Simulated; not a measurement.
# Te6Sc2Sn2, PBE: a self-consistent calculation at fixed positions

Program: an electronic-structure code (development build), plane waves with its own PAW datasets. The cell is a known structure type with other elements put in, at an estimated volume. It was generated, and needn't be a real material.

## Input

Lengths are in Å, energies in eV and positions fractional. Keys for the starting density, mixing and convergence are left out.

```yaml
crystal:
  lattice:
    - [7.144416, 0.0, 0.0]
    - [-3.572208, 6.187249, 0.0]
    - [-3.572208, 2.062416, 7.150323]
  atoms:
    - { symbol: Te, position: [0.9112, 0.7188, 0.7446] }
    - { symbol: Te, position: [0.2812, 0.4478, 0.7446] }
    - { symbol: Te, position: [0.5522, 0.0888, 0.7446] }
    - { symbol: Te, position: [0.0888, 0.2812, 0.2554] }
    - { symbol: Te, position: [0.7188, 0.5522, 0.2554] }
    - { symbol: Te, position: [0.4478, 0.9112, 0.2554] }
    - { symbol: Sc, position: [0.3302, 0.6698, 0.9906] }
    - { symbol: Sc, position: [0.6698, 0.3302, 0.0094] }
    - { symbol: Sn, position: [0.059, 0.941, 0.177] }
    - { symbol: Sn, position: [0.941, 0.059, 0.823] }
kpoints:
  mp_grid: { grid: [3, 3, 3], shift: [0.0, 0.0, 0.0] }
magnetization:
  spin_polarized: false
scf:
  occupations: { method: methfessel_paxton, width: 0.0487 }
  lower_state_search: "off"
hamiltonian:
  pseudopotentials: { kind: paw }
  xc: pbe
basis:
  ecutwfc: 420
```

## Result

- Free energy: -58205.4308 eV per cell, -5820.5431 eV per atom (its zero depends on the PAW datasets)
- Energy extrapolated to zero smearing: -58205.4308 eV per cell
- Valence electrons: 146
- k-points at the start of the run: 6
- Spin: not polarised

Electrons near each atom are the smooth valence density's integral over a sphere (radii in Å: Te 1.40, Sc 1.40, Sn 1.40). The spheres may overlap, only waves up to 11 Å⁻¹ are summed, and the values aren't ionic charges.

| Atom | Electrons |
|---|---|
| Te 1 | 14.20 |
| Te 2 | 14.20 |
| Te 3 | 14.20 |
| Te 4 | 14.20 |
| Te 5 | 14.20 |
| Te 6 | 14.20 |
| Sc 7 | 9.48 |
| Sc 8 | 9.48 |
| Sn 9 | 12.50 |
| Sn 10 | 12.50 |

Long-wave Fourier components of the smooth valence density, as its integral over the cell times exp(-iG·r), in electrons:

| h k l | d, Å | Re | Im |
|---|---|---|---|
| 0 0 1 | 7.150 | 27.4 | 0.00 |
| 0 1 0 | 5.945 | 5.10 | 0.00 |
| 1 -1 -1 | 5.945 | 5.10 | 0.00 |
| 1 0 0 | 5.945 | 5.10 | 0.00 |
| 0 1 1 | 5.359 | 4.25 | 0.00 |
| 1 0 -1 | 5.359 | 4.25 | 0.00 |
| 1 -1 0 | 5.359 | 4.25 | 0.00 |
| 0 1 -1 | 4.052 | -1.50 | 0.00 |
| 1 0 1 | 4.052 | -1.50 | 0.00 |
| 1 -1 -2 | 4.052 | -1.50 | 0.00 |
| 0 0 2 | 3.575 | -61.3 | 0.00 |
| 1 -2 -1 | 3.572 | 1.64 | 0.00 |
| 1 1 0 | 3.572 | 1.64 | 0.00 |
| 2 -1 -1 | 3.572 | 1.64 | 0.00 |

This state isn't known to be the ground state.
